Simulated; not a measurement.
# Br6RbCs2, a composed functional: a self-consistent calculation at fixed positions

Program: an electronic-structure code (development build), plane waves with its own PAW datasets. The cell is a known structure type with other elements put in, at an estimated volume. It was generated, and needn't be a real material.

## Input

Lengths are in Å, energies in eV and positions fractional. Keys for the starting density, mixing and convergence are left out.

```yaml
crystal:
  lattice:
    - [0.0, 5.578784, 5.578784]
    - [5.578784, 0.0, 5.578784]
    - [5.578784, 5.578784, 0.0]
  atoms:
    - { symbol: Br, position: [0.7514, 0.2486, 0.2486] }
    - { symbol: Br, position: [0.2486, 0.7514, 0.2486] }
    - { symbol: Br, position: [0.2486, 0.7514, 0.7514] }
    - { symbol: Br, position: [0.7514, 0.2486, 0.7514] }
    - { symbol: Br, position: [0.2486, 0.2486, 0.7514] }
    - { symbol: Br, position: [0.7514, 0.7514, 0.2486] }
    - { symbol: Rb, position: [0.0, 0.0, 0.0] }
    - { symbol: Cs, position: [0.25, 0.25, 0.25] }
    - { symbol: Cs, position: [0.75, 0.75, 0.75] }
kpoints:
  mp_grid: { grid: [3, 3, 3], shift: [0.0, 0.0, 0.0] }
magnetization:
  spin_polarized: false
scf:
  occupations: { method: gaussian, width: 0.1679 }
  lower_state_search: "off"
hamiltonian:
  pseudopotentials: { kind: paw }
  xc: { exchange: r2scan, correlation: pbesol }
basis:
  ecutwfc: 500
```

## Result

- Free energy: -31478.5625 eV per cell, -3497.6181 eV per atom (its zero depends on the PAW datasets)
- Energy extrapolated to zero smearing: -31478.4715 eV per cell
- Valence electrons: 69
- k-points at the start of the run: 4
- Spin: not polarised

Electrons near each atom are the smooth valence density's integral over a sphere (radii in Å: Br 1.40, Rb 1.40, Cs 1.40). The spheres may overlap, only waves up to 11 Å⁻¹ are summed, and the values aren't ionic charges.

| Atom | Electrons |
|---|---|
| Br 1 | 5.99 |
| Br 2 | 5.99 |
| Br 3 | 5.99 |
| Br 4 | 5.99 |
| Br 5 | 5.99 |
| Br 6 | 5.99 |
| Rb 7 | 7.71 |
| Cs 8 | 6.68 |
| Cs 9 | 6.68 |

Long-wave Fourier components of the smooth valence density, as its integral over the cell times exp(-iG·r), in electrons:

| h k l | d, Å | Re | Im |
|---|---|---|---|
| 0 0 1 | 6.442 | 7.61 | 0.00 |
| 0 1 0 | 6.442 | 7.61 | 0.00 |
| 1 0 0 | 6.442 | 7.61 | 0.00 |
| 1 1 1 | 6.442 | 7.61 | 0.00 |
| 0 1 1 | 5.579 | 5.38 | 0.00 |
| 1 0 1 | 5.579 | 5.38 | 0.00 |
| 1 1 0 | 5.579 | 5.38 | 0.00 |
| 0 1 -1 | 3.945 | 6.13 | 0.00 |
| 1 0 -1 | 3.945 | 6.13 | 0.00 |
| 1 1 2 | 3.945 | 6.13 | 0.00 |
| 1 2 1 | 3.945 | 6.13 | 0.00 |
| 1 -1 0 | 3.945 | 6.13 | 0.00 |
| 2 1 1 | 3.945 | 6.13 | 0.00 |
| 0 1 2 | 3.364 | 4.67 | 0.00 |

This state isn't known to be the ground state.
